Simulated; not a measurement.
# Ni2C2O6YB2Ru3, PBEsol +U: a self-consistent calculation at fixed positions

Program: an electronic-structure code (development build), plane waves with its own PAW datasets. The cell is a stack of two films. It was generated, and needn't be a real material.

## Input

Lengths are in Å, energies in eV and positions fractional. Keys for the starting density, mixing and convergence are left out.

```yaml
crystal:
  lattice:
    - [5.776464, 0.011681, -0.015949]
    - [-2.414231, 4.464549, -0.000235]
    - [-0.022536, -0.012108, 7.906548]
  atoms:
    - { symbol: Ni, position: [0.000474, 0.574491, 0.061593] }
    - { symbol: Ni, position: [0.606641, 0.875973, 0.30039] }
    - { symbol: C, position: [0.907883, 0.528468, 0.419157] }
    - { symbol: C, position: [0.30864, 0.22469, 0.180775] }
    - { symbol: O, position: [0.854058, 0.350915, 0.287948] }
    - { symbol: O, position: [0.911354, 0.803167, 0.415468] }
    - { symbol: O, position: [0.762343, 0.817975, 0.080401] }
    - { symbol: O, position: [0.363438, 0.3908, 0.313065] }
    - { symbol: O, position: [0.303876, 0.943689, 0.182294] }
    - { symbol: O, position: [0.250548, 0.340957, 0.051699] }
    - { symbol: "Y", position: [0.625847, 0.55513, 0.61528] }
    - { symbol: B, position: [0.962652, 0.227955, 0.614494] }
    - { symbol: B, position: [0.284454, 0.884157, 0.617115] }
    - { symbol: Ru, position: [0.128312, 0.550492, 0.819713] }
    - { symbol: Ru, position: [0.124538, 0.053044, 0.820844] }
    - { symbol: Ru, position: [0.625003, 0.054075, 0.82473] }
kpoints:
  mp_grid: { grid: [4, 4, 3], shift: [0.5, 0.0, 0.0] }
magnetization:
  spin_polarized: false
scf:
  occupations: { method: fermi_dirac }
  lower_state_search: "off"
hamiltonian:
  pseudopotentials: { kind: paw }
  xc: pbesol
  hubbard:
    projectors: all-electron-ortho-atomic
    sites: [{ species: Ni, l: d, u_eff: 4.04 }]
basis:
  ecutwfc: 420
```

## Result

- Free energy: -36998.7539 eV per cell, -2312.4221 eV per atom (its zero depends on the PAW datasets)
- Energy extrapolated to zero smearing: -36998.5431 eV per cell
- Valence electrons: 145
- k-points at the start of the run: 24
- Spin: not polarised

Electrons near each atom are the smooth valence density's integral over a sphere (radii in Å: Ni 1.38, C 1.06, O 0.95, Y 1.40, B 1.15, Ru 1.40). The spheres may overlap, only waves up to 11 Å⁻¹ are summed, and the values aren't ionic charges.

| Atom | Electrons |
|---|---|
| Ni 1 | 17.89 |
| Ni 2 | 17.38 |
| C 3 | 4.72 |
| C 4 | 5.45 |
| O 5 | 5.83 |
| O 6 | 5.78 |
| O 7 | 5.36 |
| O 8 | 5.89 |
| O 9 | 5.72 |
| O 10 | 5.88 |
| Y 11 | 8.93 |
| B 12 | 2.43 |
| B 13 | 2.46 |
| Ru 14 | 15.58 |
| Ru 15 | 15.17 |
| Ru 16 | 14.90 |

Eigenvalues of the Hubbard occupation matrices (for one spin):

- Ni 1 3d: 0.68 0.79 0.94 0.97 0.99
- Ni 2 3d: 0.68 0.73 0.97 0.98 0.99

Long-wave Fourier components of the smooth valence density, as its integral over the cell times exp(-iG·r), in electrons:

| h k l | d, Å | Re | Im |
|---|---|---|---|
| 0 0 1 | 7.906 | 21.4 | -1.68 |
| 1 0 0 | 5.087 | 13.1 | 1.45 |
| 1 -1 0 | 4.612 | -11.8 | 6.77 |
| 0 1 0 | 4.469 | 0.10 | 12.9 |
| 1 0 -1 | 4.290 | 6.79 | -26.0 |
| 1 0 1 | 4.265 | 29.2 | -5.78 |
| 1 -1 -1 | 3.988 | -18.1 | 2.24 |
| 1 -1 1 | 3.979 | -10.8 | -4.16 |
| 0 0 2 | 3.953 | -24.6 | 14.9 |
| 0 1 -1 | 3.896 | -13.7 | -6.20 |
| 0 1 1 | 3.886 | 8.15 | 0.94 |
| 1 0 -2 | 3.131 | 20.5 | 5.17 |
| 1 0 2 | 3.112 | 14.9 | -0.41 |
| 1 -1 -2 | 3.005 | 20.7 | -10.4 |

This state isn't known to be the ground state.
